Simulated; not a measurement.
# YO, PBE: a self-consistent calculation at fixed positions

Program: an electronic-structure code (development build), plane waves with its own PAW datasets. The system is an isolated atom, molecule or cluster in a periodic box.

## Input

Lengths are in Å, energies in eV and positions fractional. Keys for the starting density, mixing and convergence are left out.

```yaml
crystal:
  lattice:
    - [8.558665, 0.0, 0.0]
    - [0.0, 8.230046, 0.0]
    - [0.0, 0.0, 8.569639]
  atoms:
    - { symbol: "Y", position: [0.585633, 0.080998, 0.967353] }
    - { symbol: O, position: [0.366589, 0.087936, 0.224428] }
kpoints:
  mp_grid: { grid: [1, 1, 1], shift: [0.0, 0.0, 0.0] }
magnetization:
  spin_polarized: false
scf:
  occupations: { method: fermi_dirac }
  lower_state_search: "off"
hamiltonian:
  pseudopotentials: { kind: paw }
  xc: pbe
basis:
  ecutwfc: 420
```

## Result

- Free energy: -4409.1309 eV per cell, -2204.5655 eV per atom (its zero depends on the PAW datasets)
- Energy extrapolated to zero smearing: -4409.0022 eV per cell
- Valence electrons: 17
- k-points at the start of the run: 1
- Spin: not polarised

Electrons near each atom are the smooth valence density's integral over a sphere (radii in Å: Y 1.40, O 0.95). The spheres may overlap, only waves up to 11 Å⁻¹ are summed, and the values aren't ionic charges.

| Atom | Electrons |
|---|---|
| Y 1 | 8.53 |
| O 2 | 5.23 |

Long-wave Fourier components of the smooth valence density, as its integral over the cell times exp(-iG·r), in electrons:

| h k l | d, Å | Re | Im |
|---|---|---|---|
| 0 0 1 | 8.570 | 10.1 | -4.30 |
| 1 0 0 | 8.559 | -12.1 | 0.10 |
| 0 1 0 | 8.230 | 13.3 | -7.71 |
| 1 0 1 | 6.056 | -12.9 | 5.95 |
| 1 0 -1 | 6.056 | -2.42 | 0.98 |
| 0 1 1 | 5.936 | 5.65 | -7.96 |
| 0 1 -1 | 5.936 | 10.1 | -0.95 |
| 1 1 0 | 5.932 | -9.81 | 5.50 |
| 1 -1 0 | 5.932 | -9.34 | -5.57 |
| 1 1 1 | 4.878 | -7.46 | 10.7 |
| 1 1 -1 | 4.878 | -1.73 | 1.57 |
| 1 -1 1 | 4.878 | -13.1 | -1.21 |
| 1 -1 -1 | 4.878 | -2.05 | -0.19 |
| 0 0 2 | 4.285 | 1.40 | 1.06 |

This state isn't known to be the ground state.
